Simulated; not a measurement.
# P2Fe2Y, r2SCAN: a self-consistent calculation at fixed positions

Program: an electronic-structure code (development build), plane waves with its own PAW datasets. The cell is a known structure type with other elements put in, at an estimated volume. It was generated, and needn't be a real material.

## Input

Lengths are in Å, energies in eV and positions fractional. Keys for the starting density, mixing and convergence are left out.

```yaml
crystal:
  lattice:
    - [0.0, 3.904481, 0.0]
    - [3.904481, 0.0, 0.0]
    - [1.95224, 1.95224, -5.056581]
  atoms:
    - { symbol: P, position: [0.3643, 0.3643, 0.2714] }
    - { symbol: P, position: [0.6357, 0.6357, 0.7286] }
    - { symbol: Fe, position: [0.75, 0.25, 0.5] }
    - { symbol: Fe, position: [0.25, 0.75, 0.5] }
    - { symbol: "Y", position: [0.0, 0.0, 0.0] }
kpoints:
  mp_grid: { grid: [5, 5, 4], shift: [0.5, 0.5, 0.0] }
magnetization:
  spin_polarized: false
scf:
  occupations: { method: fermi_dirac }
  lower_state_search: "off"
hamiltonian:
  pseudopotentials: { kind: paw }
  xc: r2scan
basis:
  ecutwfc: 500
```

## Result

- Free energy: -14353.8705 eV per cell, -2870.7741 eV per atom (its zero depends on the PAW datasets)
- Energy extrapolated to zero smearing: -14353.8309 eV per cell
- Valence electrons: 53
- k-points at the start of the run: 33
- Spin: not polarised

Electrons near each atom are the smooth valence density's integral over a sphere (radii in Å: P 1.39, Fe 1.40, Y 1.40). The spheres may overlap, only waves up to 11 Å⁻¹ are summed, and the values aren't ionic charges.

| Atom | Electrons |
|---|---|
| P 1 | 4.99 |
| P 2 | 4.99 |
| Fe 3 | 16.25 |
| Fe 4 | 16.25 |
| Y 5 | 8.81 |

Long-wave Fourier components of the smooth valence density, as its integral over the cell times exp(-iG·r), in electrons:

| h k l | d, Å | Re | Im |
|---|---|---|---|
| 0 0 1 | 5.057 | -21.1 | 0.00 |
| 0 1 0 | 3.642 | 3.09 | 0.00 |
| 0 1 1 | 3.642 | 3.09 | 0.00 |
| 1 0 0 | 3.642 | 3.09 | 0.00 |
| 1 0 1 | 3.642 | 3.09 | 0.00 |
| 1 1 1 | 2.761 | -14.3 | 0.00 |
| 1 -1 0 | 2.761 | -14.3 | 0.00 |
| 0 1 2 | 2.552 | 6.16 | 0.00 |
| 1 0 2 | 2.552 | 6.16 | 0.00 |
| 0 1 -1 | 2.552 | 6.15 | 0.00 |
| 1 0 -1 | 2.552 | 6.15 | 0.00 |
| 0 0 2 | 2.528 | 22.4 | 0.00 |
| 1 1 2 | 2.423 | 23.5 | 0.00 |
| 1 -1 1 | 2.423 | 23.5 | 0.00 |

This state isn't known to be the ground state.
